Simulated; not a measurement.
# Zr8, PBEsol: a self-consistent calculation at fixed positions

Program: an electronic-structure code (development build), plane waves with its own PAW datasets. The cell is strained, with displaced atoms. It was generated, and needn't be a real material.

## Input

Lengths are in Å, energies in eV and positions fractional. Keys for the starting density, mixing and convergence are left out.

```yaml
crystal:
  lattice:
    - [3.253605, 5.54829, 0.133179]
    - [-3.267287, 5.556189, 0.154109]
    - [-0.016665, 0.132072, 5.233644]
  atoms:
    - { symbol: Zr, position: [0.190791, 0.115196, 0.255366] }
    - { symbol: Zr, position: [0.159887, 0.679728, 0.21321] }
    - { symbol: Zr, position: [0.607022, 0.167453, 0.258212] }
    - { symbol: Zr, position: [0.643837, 0.66508, 0.236601] }
    - { symbol: Zr, position: [0.365952, 0.330106, 0.789136] }
    - { symbol: Zr, position: [0.340624, 0.83354, 0.825568] }
    - { symbol: Zr, position: [0.802524, 0.345964, 0.730125] }
    - { symbol: Zr, position: [0.820336, 0.818541, 0.779364] }
kpoints:
  mp_grid: { grid: [3, 3, 4], shift: [0.5, 0.0, 0.5] }
magnetization:
  spin_polarized: false
scf:
  occupations: { method: cold, width: 0.0276 }
  lower_state_search: "off"
hamiltonian:
  pseudopotentials: { kind: paw }
  xc: pbesol
basis:
  ecutwfc: 420
```

## Result

- Free energy: -33026.7160 eV per cell, -4128.3395 eV per atom (its zero depends on the PAW datasets)
- Energy extrapolated to zero smearing: -33026.7158 eV per cell
- Valence electrons: 96
- k-points at the start of the run: 18
- Spin: not polarised

Electrons near each atom are the smooth valence density's integral over a sphere (radii in Å: Zr 1.40). The spheres may overlap, only waves up to 11 Å⁻¹ are summed, and the values aren't ionic charges.

| Atom | Electrons |
|---|---|
| Zr 1 | 10.15 |
| Zr 2 | 10.17 |
| Zr 3 | 10.13 |
| Zr 4 | 10.17 |
| Zr 5 | 10.14 |
| Zr 6 | 10.27 |
| Zr 7 | 10.02 |
| Zr 8 | 10.05 |

Long-wave Fourier components of the smooth valence density, as its integral over the cell times exp(-iG·r), in electrons:

| h k l | d, Å | Re | Im |
|---|---|---|---|
| 0 1 0 | 5.627 | 1.74 | 3.01 |
| 1 0 0 | 5.616 | -9.25 | -1.04 |
| 1 1 0 | 5.547 | 0.57 | -0.19 |
| 0 0 1 | 5.228 | 9.26 | -1.26 |
| 1 1 1 | 3.905 | -0.81 | 1.85 |
| 0 1 1 | 3.892 | 2.16 | 2.36 |
| 1 0 1 | 3.866 | -7.46 | -4.04 |
| 1 0 -1 | 3.788 | 3.22 | -5.88 |
| 0 1 -1 | 3.772 | -1.09 | 9.79 |
| 1 1 -1 | 3.711 | 1.25 | 0.59 |
| 1 -1 0 | 3.260 | -0.19 | -8.28 |
| 1 2 0 | 3.220 | 0.66 | -2.19 |
| 2 1 0 | 3.214 | 0.82 | -4.05 |
| 0 2 0 | 2.813 | -19.4 | -0.56 |

This state isn't known to be the ground state.
